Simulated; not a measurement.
# Si2F9Ba5, a composed functional: a self-consistent calculation at fixed positions

Program: an electronic-structure code (development build), plane waves with its own PAW datasets. The system is an isolated atom, molecule or cluster in a periodic box.

## Input

Lengths are in Å, energies in eV and positions fractional. Keys for the starting density, mixing and convergence are left out.

```yaml
crystal:
  lattice:
    - [20.110679, 0.0, 0.0]
    - [0.0, 20.110679, 0.0]
    - [0.0, 0.0, 20.110679]
  atoms:
    - { symbol: Si, position: [0.5, 0.5, 0.5] }
    - { symbol: F, position: [0.440821371, 0.465833255, 0.549842986] }
    - { symbol: F, position: [0.559178629, 0.534166745, 0.450157014] }
    - { symbol: F, position: [0.440821371, 0.534166745, 0.450157014] }
    - { symbol: F, position: [0.5, 0.568333702, 0.549842986] }
    - { symbol: F, position: [0.559178629, 0.465833255, 0.549842986] }
    - { symbol: F, position: [0.5, 0.431666298, 0.450157014] }
    - { symbol: Ba, position: [0.5, 0.50000025, 0.675627153] }
    - { symbol: Ba, position: [0.320016336, 0.60391359, 0.441457616] }
    - { symbol: Ba, position: [0.679983664, 0.39608641, 0.558542384] }
    - { symbol: F, position: [0.679983664, 0.535580137, 0.567241783] }
    - { symbol: Ba, position: [0.320016336, 0.39608641, 0.558542384] }
    - { symbol: F, position: [0.440821371, 0.326339566, 0.567241783] }
    - { symbol: Ba, position: [0.5, 0.292172571, 0.441457616] }
    - { symbol: F, position: [0.620805035, 0.361919415, 0.432758217] }
    - { symbol: Si, position: [0.679983664, 0.39608616, 0.382915231] }
kpoints:
  mp_grid: { grid: [1, 1, 1], shift: [0.0, 0.0, 0.0] }
magnetization:
  spin_polarized: true
scf:
  occupations: { method: gaussian, width: 0.02 }
hamiltonian:
  pseudopotentials: { kind: paw }
  xc: { exchange: { b88: 0.48, pbe: 0.52 }, correlation: pbe }
basis:
  ecutwfc: 420
```

## Result

- Free energy: -38366.7496 eV per cell, -2397.9218 eV per atom (its zero depends on the PAW datasets)
- Energy extrapolated to zero smearing: -38366.7496 eV per cell
- Valence electrons: 121
- k-points at the start of the run: 1
- Spin: collinear
- Total spin moment of the cell: about 1.0 μB

Electrons near each atom are the smooth valence density's integral over a sphere (radii in Å: Si 1.40, F 0.96, Ba 1.40). The spheres may overlap, only waves up to 11 Å⁻¹ are summed, and the values aren't ionic charges. The spin moments are the program's own, from other spheres that don't overlap.

| Atom | Electrons | Spin moment, μB |
|---|---|---|
| Si 1 | 7.75 | 0.00 |
| F 2 | 6.80 | 0.00 |
| F 3 | 6.77 | 0.00 |
| F 4 | 6.79 | 0.00 |
| F 5 | 6.78 | 0.00 |
| F 6 | 6.79 | 0.00 |
| F 7 | 6.79 | 0.00 |
| Ba 8 | 7.25 | -0.03 |
| Ba 9 | 7.23 | 0.00 |
| Ba 10 | 7.28 | 0.02 |
| F 11 | 6.59 | 0.00 |
| Ba 12 | 7.26 | 0.02 |
| F 13 | 6.62 | -0.01 |
| Ba 14 | 7.25 | -0.05 |
| F 15 | 6.77 | 0.07 |
| Si 16 | 3.54 | 0.14 |

Long-wave Fourier components of the smooth valence density, as its integral over the cell times exp(-iG·r), in electrons:

| h k l | d, Å | Re | Im |
|---|---|---|---|
| 0 0 1 | 20.111 | -106 | 8.63 |
| 0 1 0 | 20.111 | -96.9 | -27.2 |
| 1 0 0 | 20.111 | -91.7 | 3.81 |
| 0 1 1 | 14.220 | 85.6 | 14.0 |
| 0 1 -1 | 14.220 | 83.6 | 34.2 |
| 1 0 1 | 14.220 | 80.1 | -9.97 |
| 1 0 -1 | 14.220 | 80.3 | 4.29 |
| 1 1 0 | 14.220 | 80.5 | 16.9 |
| 1 -1 0 | 14.220 | 66.6 | -25.7 |
| 1 1 1 | 11.611 | -68.0 | -13.3 |
| 1 1 -1 | 11.611 | -71.5 | -17.7 |
| 1 -1 1 | 11.611 | -57.4 | 37.2 |
| 1 -1 -1 | 11.611 | -58.6 | 7.96 |
| 0 0 2 | 10.055 | 72.0 | -8.65 |

This state isn't known to be the ground state.
